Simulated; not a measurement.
# GdCuGa3P, a composed functional +U: a self-consistent calculation at fixed positions

Program: an electronic-structure code (development build), plane waves with its own PAW datasets. The cell is a crystal's, with a point defect. It was generated, and needn't be a real material.

## Input

Lengths are in Å, energies in eV and positions fractional. Keys for the starting density, mixing and convergence are left out.

```yaml
crystal:
  lattice:
    - [-0.017518, 4.477244, 0.008369]
    - [4.438172, -0.017518, 0.011117]
    - [2.196113, 2.219163, -5.672077]
  atoms:
    - { symbol: Gd, position: [0.118873, 0.116165, 0.772161] }
    - { symbol: Cu, position: [0.502615, 0.502813, 0.975087] }
    - { symbol: Ga, position: [0.873521, 0.367731, 0.262953] }
    - { symbol: Ga, position: [0.380273, 0.866635, 0.262132] }
    - { symbol: Ga, position: [0.726323, 0.738557, 0.522414] }
    - { symbol: P, position: [0.199896, 0.184745, 0.351993] }
kpoints:
  mp_grid: { grid: [4, 4, 3], shift: [0.5, 0.0, 0.0] }
magnetization:
  spin_polarized: false
scf:
  occupations: { method: cold, width: 0.0919 }
hamiltonian:
  pseudopotentials: { kind: paw }
  xc:
    exchange: { pbe: { weight: 1.0, kappa: 1.143, mu: 0.1151 } }
    correlation: pbe
  hubbard:
    projectors: all-electron-ortho-atomic
    sites: [{ species: Cu, l: d, u_eff: 4.25 }]
basis:
  ecutwfc: 420
```

## Result

- Free energy: -27714.6925 eV per cell, -4619.1154 eV per atom (its zero depends on the PAW datasets)
- Energy extrapolated to zero smearing: -27714.6622 eV per cell
- Valence electrons: 81
- k-points at the start of the run: 24
- Spin: not polarised

Electrons near each atom are the smooth valence density's integral over a sphere (radii in Å: Gd 1.40, Cu 1.40, Ga 1.40, P 1.39). The spheres may overlap, only waves up to 11 Å⁻¹ are summed, and the values aren't ionic charges.

| Atom | Electrons |
|---|---|
| Gd 1 | 15.81 |
| Cu 2 | 18.57 |
| Ga 3 | 12.68 |
| Ga 4 | 12.76 |
| Ga 5 | 12.10 |
| P 6 | 6.25 |

Eigenvalues of the Hubbard occupation matrices (for one spin):

- Cu 2 3d: 0.96 0.98 0.98 0.98 0.99

Long-wave Fourier components of the smooth valence density, as its integral over the cell times exp(-iG·r), in electrons:

| h k l | d, Å | Re | Im |
|---|---|---|---|
| 0 0 1 | 5.682 | 3.87 | -6.76 |
| 1 0 0 | 4.171 | -7.71 | -0.77 |
| 1 0 1 | 4.160 | -8.53 | -3.25 |
| 0 1 0 | 4.141 | -6.24 | -0.62 |
| 0 1 1 | 4.127 | -9.75 | -3.48 |
| 1 -1 0 | 3.164 | 18.6 | 1.50 |
| 1 1 1 | 3.140 | 16.2 | 4.92 |
| 1 0 -1 | 2.897 | -16.8 | -13.2 |
| 0 1 -1 | 2.888 | -17.1 | -13.0 |
| 1 0 2 | 2.886 | -16.3 | 14.0 |
| 0 1 2 | 2.874 | -15.9 | 14.0 |
| 0 0 2 | 2.841 | -5.43 | 8.99 |
| 1 -1 1 | 2.766 | 8.03 | 28.4 |
| 1 -1 -1 | 2.764 | 6.02 | -29.7 |

This state isn't known to be the ground state.
